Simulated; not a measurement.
# Se4CrNb2, a composed functional: a self-consistent calculation at fixed positions

Program: an electronic-structure code (development build), plane waves with its own PAW datasets. The cell is strained, with displaced atoms. It was generated, and needn't be a real material.

## Input

Lengths are in Å, energies in eV and positions fractional. Keys for the starting density, mixing and convergence are left out.

```yaml
crystal:
  lattice:
    - [-0.046895, 3.508664, -0.071921]
    - [3.999363, -1.921398, 5.51374]
    - [2.880747, 0.072562, -5.361106]
  atoms:
    - { symbol: Se, position: [0.660793, 0.282721, 0.982144] }
    - { symbol: Se, position: [0.355482, 0.730295, 0.035879] }
    - { symbol: Cr, position: [0.984838, 0.986289, 0.992135] }
    - { symbol: Se, position: [0.796894, 0.813779, 0.543198] }
    - { symbol: Se, position: [0.04336, 0.168124, 0.400374] }
    - { symbol: Nb, position: [0.224056, 0.489368, 0.305723] }
    - { symbol: Nb, position: [0.77712, 0.497106, 0.667922] }
kpoints:
  mp_grid: { grid: [5, 3, 4], shift: [0.5, 0.5, 0.0] }
magnetization:
  spin_polarized: false
scf:
  occupations: { method: fermi_dirac, width: 0.0285 }
  lower_state_search: "off"
hamiltonian:
  pseudopotentials: { kind: paw }
  xc: { exchange: rpw86, correlation: lda }
basis:
  ecutwfc: 420
```

## Result

- Free energy: -34866.5041 eV per cell, -4980.9292 eV per atom (its zero depends on the PAW datasets)
- Energy extrapolated to zero smearing: -34866.4961 eV per cell
- Valence electrons: 104
- k-points at the start of the run: 31
- Spin: not polarised

Electrons near each atom are the smooth valence density's integral over a sphere (radii in Å: Se 1.40, Cr 1.40, Nb 1.40). The spheres may overlap, only waves up to 11 Å⁻¹ are summed, and the values aren't ionic charges.

| Atom | Electrons |
|---|---|
| Se 1 | 15.33 |
| Se 2 | 15.26 |
| Cr 3 | 13.55 |
| Se 4 | 15.30 |
| Se 5 | 15.41 |
| Nb 6 | 11.69 |
| Nb 7 | 11.42 |

Long-wave Fourier components of the smooth valence density, as its integral over the cell times exp(-iG·r), in electrons:

| h k l | d, Å | Re | Im |
|---|---|---|---|
| 0 1 0 | 6.091 | -1.26 | 1.07 |
| 0 0 1 | 5.481 | 6.10 | -6.16 |
| 0 1 -1 | 5.406 | 12.0 | -0.06 |
| 1 -1 0 | 3.408 | 11.2 | 9.96 |
| 0 1 1 | 3.405 | -1.73 | -2.14 |
| 0 2 -1 | 3.351 | 3.09 | 0.47 |
| 1 0 0 | 3.331 | 13.8 | 9.59 |
| 1 -1 1 | 3.070 | -2.72 | -7.21 |
| 0 2 0 | 3.045 | -11.0 | 2.99 |
| 0 1 -2 | 3.042 | -1.61 | 0.90 |
| 1 0 -1 | 3.006 | 4.21 | -2.89 |
| 1 -2 1 | 2.774 | 21.4 | 3.04 |
| 1 -1 -1 | 2.745 | -38.0 | -5.21 |
| 0 0 2 | 2.740 | 32.4 | 1.83 |

This state isn't known to be the ground state.
